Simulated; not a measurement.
# MgIBr3, PBE: a self-consistent calculation at fixed positions

Program: an electronic-structure code (development build), plane waves with its own PAW datasets. The cell is a known structure type with other elements put in, at an estimated volume. It was generated, and needn't be a real material.

## Input

Lengths are in Å, energies in eV and positions fractional. Keys for the starting density, mixing and convergence are left out.

```yaml
crystal:
  lattice:
    - [5.632497, 0.0, 0.0]
    - [0.0, 5.632497, 0.0]
    - [0.0, 0.0, 5.632497]
  atoms:
    - { symbol: Mg, position: [0.0, 0.0, 0.0] }
    - { symbol: I, position: [0.5, 0.5, 0.5] }
    - { symbol: Br, position: [0.0, 0.5, 0.5] }
    - { symbol: Br, position: [0.5, 0.0, 0.5] }
    - { symbol: Br, position: [0.5, 0.5, 0.0] }
kpoints:
  mp_grid: { grid: [3, 3, 3], shift: [0.0, 0.0, 0.0] }
magnetization:
  spin_polarized: false
scf:
  occupations: { method: fermi_dirac }
  lower_state_search: "off"
hamiltonian:
  pseudopotentials: { kind: paw }
  xc: pbe
basis:
  ecutwfc: 420
```

## Result

- Free energy: -17785.1954 eV per cell, -3557.0391 eV per atom (its zero depends on the PAW datasets)
- Energy extrapolated to zero smearing: -17785.1000 eV per cell
- Valence electrons: 48
- k-points at the start of the run: 4
- Spin: not polarised

Electrons near each atom are the smooth valence density's integral over a sphere (radii in Å: Mg 1.40, I 1.40, Br 1.40). The spheres may overlap, only waves up to 11 Å⁻¹ are summed, and the values aren't ionic charges.

| Atom | Electrons |
|---|---|
| Mg 1 | 8.46 |
| I 2 | 15.03 |
| Br 3 | 6.02 |
| Br 4 | 6.02 |
| Br 5 | 6.02 |

Long-wave Fourier components of the smooth valence density, as its integral over the cell times exp(-iG·r), in electrons:

| h k l | d, Å | Re | Im |
|---|---|---|---|
| 0 0 1 | 5.633 | -11.2 | 0.00 |
| 0 1 0 | 5.633 | -11.2 | 0.00 |
| 1 0 0 | 5.633 | -11.2 | 0.00 |
| 0 1 1 | 3.983 | 15.6 | 0.00 |
| 0 1 -1 | 3.983 | 15.6 | 0.00 |
| 1 0 1 | 3.983 | 15.6 | 0.00 |
| 1 0 -1 | 3.983 | 15.6 | 0.00 |
| 1 1 0 | 3.983 | 15.6 | 0.00 |
| 1 -1 0 | 3.983 | 15.6 | 0.00 |
| 1 1 1 | 3.252 | 6.28 | 0.00 |
| 1 1 -1 | 3.252 | 6.28 | 0.00 |
| 1 -1 1 | 3.252 | 6.28 | 0.00 |
| 1 -1 -1 | 3.252 | 6.28 | 0.00 |
| 0 0 2 | 2.816 | 23.9 | 0.00 |

This state isn't known to be the ground state.
